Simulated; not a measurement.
# K9Au9Sb6, r2SCAN: a self-consistent calculation at fixed positions

Program: an electronic-structure code (development build), plane waves with its own PAW datasets. The cell is a slab in vacuum. It was generated, and needn't be a real material.

## Input

Lengths are in Å, energies in eV and positions fractional. Keys for the starting density, mixing and convergence are left out.

```yaml
crystal:
  lattice:
    - [7.93585, 0.0, 0.0]
    - [-0.072793, 6.185085, 0.0]
    - [0.0, 0.0, 30.24352763]
  atoms:
    - { symbol: K, position: [0.287114, 0.832978, 0.3663773] }
    - { symbol: K, position: [0.966629, 0.38971, 0.52812088] }
    - { symbol: K, position: [0.615166, 0.883722, 0.69954709] }
    - { symbol: Au, position: [0.9416, 0.099856, 0.28105187] }
    - { symbol: Au, position: [0.614281, 0.591371, 0.44452371] }
    - { symbol: Au, position: [0.303059, 0.110796, 0.61213971] }
    - { symbol: Au, position: [0.77679, 0.856199, 0.37070708] }
    - { symbol: Au, position: [0.459842, 0.344944, 0.53310323] }
    - { symbol: Au, position: [0.134329, 0.874939, 0.69289567] }
    - { symbol: Au, position: [0.952133, 0.590863, 0.28324124] }
    - { symbol: Au, position: [0.614047, 0.095813, 0.4473525] }
    - { symbol: Au, position: [0.286605, 0.613495, 0.61342512] }
    - { symbol: Sb, position: [0.693171, 0.862784, 0.28960911] }
    - { symbol: Sb, position: [0.364968, 0.368357, 0.44811687] }
    - { symbol: Sb, position: [0.041905, 0.858097, 0.60657933] }
    - { symbol: Sb, position: [0.204197, 0.358491, 0.28687898] }
    - { symbol: Sb, position: [0.894463, 0.861709, 0.45174] }
    - { symbol: Sb, position: [0.562761, 0.382744, 0.61120287] }
    - { symbol: K, position: [0.983964, 0.349689, 0.39534989] }
    - { symbol: K, position: [0.661421, 0.834987, 0.55319996] }
    - { symbol: K, position: [0.327089, 0.392591, 0.71894813] }
    - { symbol: K, position: [0.596875, 0.351517, 0.34403128] }
    - { symbol: K, position: [0.279369, 0.894063, 0.50270931] }
    - { symbol: K, position: [0.944268, 0.366631, 0.66174249] }
kpoints:
  mp_grid: { grid: [3, 3, 1], shift: [0.0, 0.5, 0.0] }
magnetization:
  spin_polarized: false
scf:
  occupations: { method: fermi_dirac }
  lower_state_search: "off"
hamiltonian:
  pseudopotentials: { kind: paw }
  xc: r2scan
efield:
  axis: 3
  dipole_correction: true
  amplitude: 0.203
basis:
  ecutwfc: 500
```

## Result

- Free energy: -171355.5528 eV per cell, -7139.8147 eV per atom (its zero depends on the PAW datasets)
- Energy extrapolated to zero smearing: -171355.4154 eV per cell
- Valence electrons: 342
- k-points at the start of the run: 5
- Spin: not polarised

Electrons near each atom are the smooth valence density's integral over a sphere (radii in Å: K 1.40, Au 1.40, Sb 1.40). The spheres may overlap, only waves up to 11 Å⁻¹ are summed, and the values aren't ionic charges.

| Atom | Electrons |
|---|---|
| K 1 | 7.80 |
| K 2 | 7.80 |
| K 3 | 7.79 |
| Au 4 | 17.92 |
| Au 5 | 17.98 |
| Au 6 | 17.91 |
| Au 7 | 17.95 |
| Au 8 | 17.94 |
| Au 9 | 17.79 |
| Au 10 | 17.89 |
| Au 11 | 17.90 |
| Au 12 | 17.97 |
| Sb 13 | 13.31 |
| Sb 14 | 13.39 |
| Sb 15 | 13.33 |
| Sb 16 | 13.17 |
| Sb 17 | 13.25 |
| Sb 18 | 13.34 |
| K 19 | 7.84 |
| K 20 | 7.85 |
| K 21 | 7.81 |
| K 22 | 7.84 |
| K 23 | 7.86 |
| K 24 | 7.84 |

Long-wave Fourier components of the smooth valence density, as its integral over the cell times exp(-iG·r), in electrons:

| h k l | d, Å | Re | Im |
|---|---|---|---|
| 0 0 1 | 30.244 | -222 | -26.7 |
| 0 0 2 | 15.122 | 8.77 | 2.13 |
| 0 0 3 | 10.081 | 69.0 | 30.2 |
| 1 0 0 | 7.935 | -4.31 | -0.82 |
| 1 0 1 | 7.676 | 89.5 | -26.1 |
| 1 0 -1 | 7.676 | -31.3 | 23.9 |
| 0 0 4 | 7.561 | -7.60 | -3.43 |
| 1 0 2 | 7.027 | -127 | 12.0 |
| 1 0 -2 | 7.027 | 5.07 | 0.28 |
| 1 0 3 | 6.235 | 72.6 | 13.5 |
| 1 0 -3 | 6.235 | 11.5 | -36.4 |
| 0 1 0 | 6.185 | 4.50 | 7.49 |
| 0 1 1 | 6.060 | -0.67 | -0.08 |
| 0 1 -1 | 6.060 | 2.43 | -1.96 |

This state isn't known to be the ground state.
